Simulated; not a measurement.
# Mn2Cr4S8, a composed functional: a self-consistent calculation at fixed positions

Program: an electronic-structure code (development build), plane waves with its own PAW datasets. The cell is a slab in vacuum. It was generated, and needn't be a real material.

## Input

Lengths are in Å, energies in eV and positions fractional. Keys for the starting density, mixing and convergence are left out.

```yaml
crystal:
  lattice:
    - [7.278314, 0.0, 0.0]
    - [3.603022, 6.267563, 0.0]
    - [0.0, 0.0, 21.74369399]
  atoms:
    - { symbol: Mn, position: [0.074417, 0.108317, 0.43423787] }
    - { symbol: Mn, position: [0.417257, 0.427373, 0.5038377] }
    - { symbol: Cr, position: [0.922416, 0.931004, 0.60539693] }
    - { symbol: Cr, position: [0.438707, 0.925999, 0.60604143] }
    - { symbol: Cr, position: [0.755812, 0.750266, 0.46877983] }
    - { symbol: Cr, position: [0.917371, 0.439236, 0.60908206] }
    - { symbol: S, position: [0.597769, 0.605307, 0.54193012] }
    - { symbol: S, position: [0.460347, 0.9, 0.40142776] }
    - { symbol: S, position: [0.40916, 0.433957, 0.39091794] }
    - { symbol: S, position: [0.903707, 0.441696, 0.40586088] }
    - { symbol: S, position: [0.063511, 0.624546, 0.5406959] }
    - { symbol: S, position: [0.902301, 0.912218, 0.39652364] }
    - { symbol: S, position: [0.609446, 0.06239, 0.5414728] }
    - { symbol: S, position: [0.080474, 0.104303, 0.54907135] }
kpoints:
  mp_grid: { grid: [3, 3, 1], shift: [0.0, 0.0, 0.0] }
magnetization:
  spin_polarized: false
scf:
  occupations: { method: fermi_dirac }
  lower_state_search: "off"
hamiltonian:
  pseudopotentials: { kind: paw }
  xc:
    exchange: { pbe: { weight: 1.0, kappa: 0.467, mu: 0.2219 } }
    correlation: pbesol
efield:
  axis: 3
  dipole_correction: true
basis:
  ecutwfc: 420
```

## Result

- Free energy: -28498.6023 eV per cell, -2035.6145 eV per atom (its zero depends on the PAW datasets)
- Energy extrapolated to zero smearing: -28497.9450 eV per cell
- Valence electrons: 134
- k-points at the start of the run: 5
- Spin: not polarised

Electrons near each atom are the smooth valence density's integral over a sphere (radii in Å: Mn 1.40, Cr 1.40, S 1.32). The spheres may overlap, only waves up to 11 Å⁻¹ are summed, and the values aren't ionic charges.

| Atom | Electrons |
|---|---|
| Mn 1 | 14.26 |
| Mn 2 | 14.22 |
| Cr 3 | 13.03 |
| Cr 4 | 12.94 |
| Cr 5 | 13.28 |
| Cr 6 | 12.88 |
| S 7 | 5.29 |
| S 8 | 5.04 |
| S 9 | 4.87 |
| S 10 | 5.19 |
| S 11 | 5.30 |
| S 12 | 5.02 |
| S 13 | 5.32 |
| S 14 | 5.25 |

Long-wave Fourier components of the smooth valence density, as the integral over the cell of the density times exp(-iG·r), in electrons:

| h k l | d, Å | Re | Im |
|---|---|---|---|
| 0 0 1 | 21.744 | -116 | 9.72 |
| 0 0 2 | 10.872 | 71.7 | -14.3 |
| 0 0 3 | 7.248 | -20.0 | 11.3 |
| 1 0 0 | 6.310 | 11.2 | 10.5 |
| 1 1 0 | 6.279 | -9.88 | -9.37 |
| 0 1 0 | 6.268 | 9.42 | 7.62 |
| 1 0 1 | 6.060 | -12.0 | -6.40 |
| 1 0 -1 | 6.060 | -4.16 | -11.2 |
| 1 1 1 | 6.032 | 10.0 | 2.01 |
| 1 1 -1 | 6.032 | 6.09 | 11.2 |
| 0 1 1 | 6.022 | -10.3 | -3.40 |
| 0 1 -1 | 6.022 | -2.61 | -9.41 |
| 1 0 2 | 5.457 | 5.49 | 2.33 |
| 1 0 -2 | 5.457 | -5.63 | 6.56 |

This state isn't known to be the ground state. Spin polarisation was switched off, and a magnetic state may lie much lower.
